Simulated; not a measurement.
# W4Hf2, a composed functional: a self-consistent calculation at fixed positions

Program: an electronic-structure code (development build), plane waves with its own PAW datasets. The cell matches entry 1537908 of the Crystallography Open Database, at 1.021 times its volume per atom.

## Input

Lengths are in Å, energies in eV and positions fractional. Keys for the starting density, mixing and convergence are left out.

```yaml
crystal:
  lattice:
    - [0.0, 3.82234407, 3.82234407]
    - [3.82234407, 0.0, 3.82234407]
    - [3.82234407, 3.82234407, 0.0]
  atoms:
    - { symbol: W, position: [0.625, 0.625, 0.625], spin: 1.0 }
    - { symbol: W, position: [0.125, 0.625, 0.625], spin: -1.0 }
    - { symbol: W, position: [0.625, 0.625, 0.125], spin: 1.0 }
    - { symbol: W, position: [0.625, 0.125, 0.625], spin: -1.0 }
    - { symbol: Hf, position: [0.0, 0.0, 0.0], spin: 0.0 }
    - { symbol: Hf, position: [0.25, 0.25, 0.25], spin: 0.0 }
kpoints:
  mp_grid: { grid: [4, 4, 4], shift: [0, 0, 0] }
magnetization:
  spin_polarized: true
scf:
  occupations: { method: gaussian, width: 0.17 }
hamiltonian:
  pseudopotentials: { kind: paw }
  xc: { exchange: pbesol, correlation: pbesol, exx: { coeff: 0.439 } }
basis:
  ecutwfc: 420
```

## Result

- Free energy: -72576.6985 eV per cell, -12096.1164 eV per atom (its zero depends on the PAW datasets)
- Energy extrapolated to zero smearing: -72576.6970 eV per cell
- Valence electrons: 108
- k-points at the start of the run: 18
- Spin: collinear, with every site's spin moment under 0.01 μB

Electrons near each atom are the smooth valence density's integral over a sphere (radii in Å: W 1.40, Hf 1.40). The spheres may overlap, only waves up to 11 Å⁻¹ are summed, and the values aren't ionic charges.

| Atom | Electrons |
|---|---|
| W 1 | 12.59 |
| W 2 | 12.59 |
| W 3 | 12.59 |
| W 4 | 12.59 |
| Hf 5 | 23.80 |
| Hf 6 | 23.80 |

Long-wave Fourier components of the smooth valence density, as its integral over the cell times exp(-iG·r), in electrons:

| h k l | d, Å | Re | Im |
|---|---|---|---|
| 0 0 1 | 4.414 | 6.70 | -6.70 |
| 0 1 0 | 4.414 | 6.70 | -6.70 |
| 1 0 0 | 4.414 | 6.70 | -6.70 |
| 1 1 1 | 4.414 | 6.70 | 6.70 |
| 1 2 1 | 2.703 | 32.1 | 0.00 |
| 2 1 1 | 2.703 | 32.1 | 0.00 |
| 0 1 -1 | 2.703 | 32.1 | 0.00 |
| 1 0 -1 | 2.703 | 32.1 | 0.00 |
| 1 1 2 | 2.703 | 32.1 | 0.00 |
| 1 -1 0 | 2.703 | 32.1 | 0.00 |
| 0 1 2 | 2.305 | 21.0 | 21.0 |
| 0 2 1 | 2.305 | 21.0 | 21.0 |
| 1 0 2 | 2.305 | 21.0 | 21.0 |
| 1 1 -1 | 2.305 | 21.0 | -21.0 |

This state isn't known to be the ground state.
